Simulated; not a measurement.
# ScH2Be8Fe4, r2SCAN: a self-consistent calculation at fixed positions

Program: an electronic-structure code (development build), plane waves with its own PAW datasets. The cell is a stack of two films. It was generated, and needn't be a real material.

## Input

Lengths are in Å, energies in eV and positions fractional. Keys for the starting density, mixing and convergence are left out.

```yaml
crystal:
  lattice:
    - [3.788897, 0.030251, 0.023461]
    - [1.868248, -3.363824, -0.004262]
    - [0.072216, 0.056842, 11.701959]
  atoms:
    - { symbol: Sc, position: [0.942751, 0.704576, 0.093932] }
    - { symbol: H, position: [0.274181, 0.038918, 0.139693] }
    - { symbol: H, position: [0.606019, 0.367506, 0.045835] }
    - { symbol: Be, position: [0.151909, 0.439078, 0.393094] }
    - { symbol: Be, position: [0.324773, 0.605493, 0.756757] }
    - { symbol: Be, position: [0.660121, 0.446628, 0.395229] }
    - { symbol: Be, position: [0.827455, 0.101491, 0.754999] }
    - { symbol: Be, position: [0.662926, 0.934004, 0.392768] }
    - { symbol: Be, position: [0.317532, 0.108318, 0.757629] }
    - { symbol: Be, position: [0.492759, 0.266991, 0.937324] }
    - { symbol: Be, position: [0.485352, 0.277646, 0.576011] }
    - { symbol: Fe, position: [0.165386, 0.931852, 0.257469] }
    - { symbol: Fe, position: [0.819613, 0.606583, 0.619685] }
    - { symbol: Fe, position: [0.163966, 0.936268, 0.530947] }
    - { symbol: Fe, position: [0.810574, 0.607786, 0.891798] }
kpoints:
  mp_grid: { grid: [5, 5, 2], shift: [0.0, 0.0, 0.5] }
magnetization:
  spin_polarized: false
scf:
  occupations: { method: fermi_dirac }
  lower_state_search: "off"
hamiltonian:
  pseudopotentials: { kind: paw }
  xc: r2scan
basis:
  ecutwfc: 500
```

## Result

- Free energy: -20855.0719 eV per cell, -1390.3381 eV per atom (its zero depends on the PAW datasets)
- Energy extrapolated to zero smearing: -20854.8711 eV per cell
- Valence electrons: 93
- k-points at the start of the run: 25
- Spin: not polarised

Electrons near each atom are the smooth valence density's integral over a sphere (radii in Å: Sc 1.40, H 0.66, Be 1.31, Fe 1.40). The spheres may overlap, only waves up to 11 Å⁻¹ are summed, and the values aren't ionic charges.

| Atom | Electrons |
|---|---|
| Sc 1 | 9.60 |
| H 2 | 0.73 |
| H 3 | 0.69 |
| Be 4 | 2.51 |
| Be 5 | 2.56 |
| Be 6 | 2.54 |
| Be 7 | 2.57 |
| Be 8 | 2.50 |
| Be 9 | 2.59 |
| Be 10 | 2.31 |
| Be 11 | 2.50 |
| Fe 12 | 15.74 |
| Fe 13 | 15.98 |
| Fe 14 | 15.97 |
| Fe 15 | 15.80 |

Long-wave Fourier components of the smooth valence density, as its integral over the cell times exp(-iG·r), in electrons:

| h k l | d, Å | Re | Im |
|---|---|---|---|
| 0 0 1 | 11.701 | -9.14 | 4.74 |
| 0 0 2 | 5.850 | 5.52 | -9.66 |
| 0 0 3 | 3.900 | -7.19 | 29.4 |
| 0 1 0 | 3.378 | 1.20 | 28.6 |
| 1 0 0 | 3.327 | 25.5 | 3.37 |
| 1 1 0 | 3.283 | -5.23 | -18.2 |
| 0 1 -1 | 3.254 | -11.1 | 20.0 |
| 0 1 1 | 3.238 | -14.1 | -18.8 |
| 1 0 1 | 3.213 | -22.2 | 10.1 |
| 1 0 -1 | 3.187 | 18.9 | 15.0 |
| 1 1 1 | 3.166 | -8.81 | -7.85 |
| 1 1 -1 | 3.156 | -16.0 | 28.5 |
| 0 1 -2 | 2.938 | -11.5 | 4.94 |
| 0 0 4 | 2.925 | -7.00 | -10.9 |

This state isn't known to be the ground state.
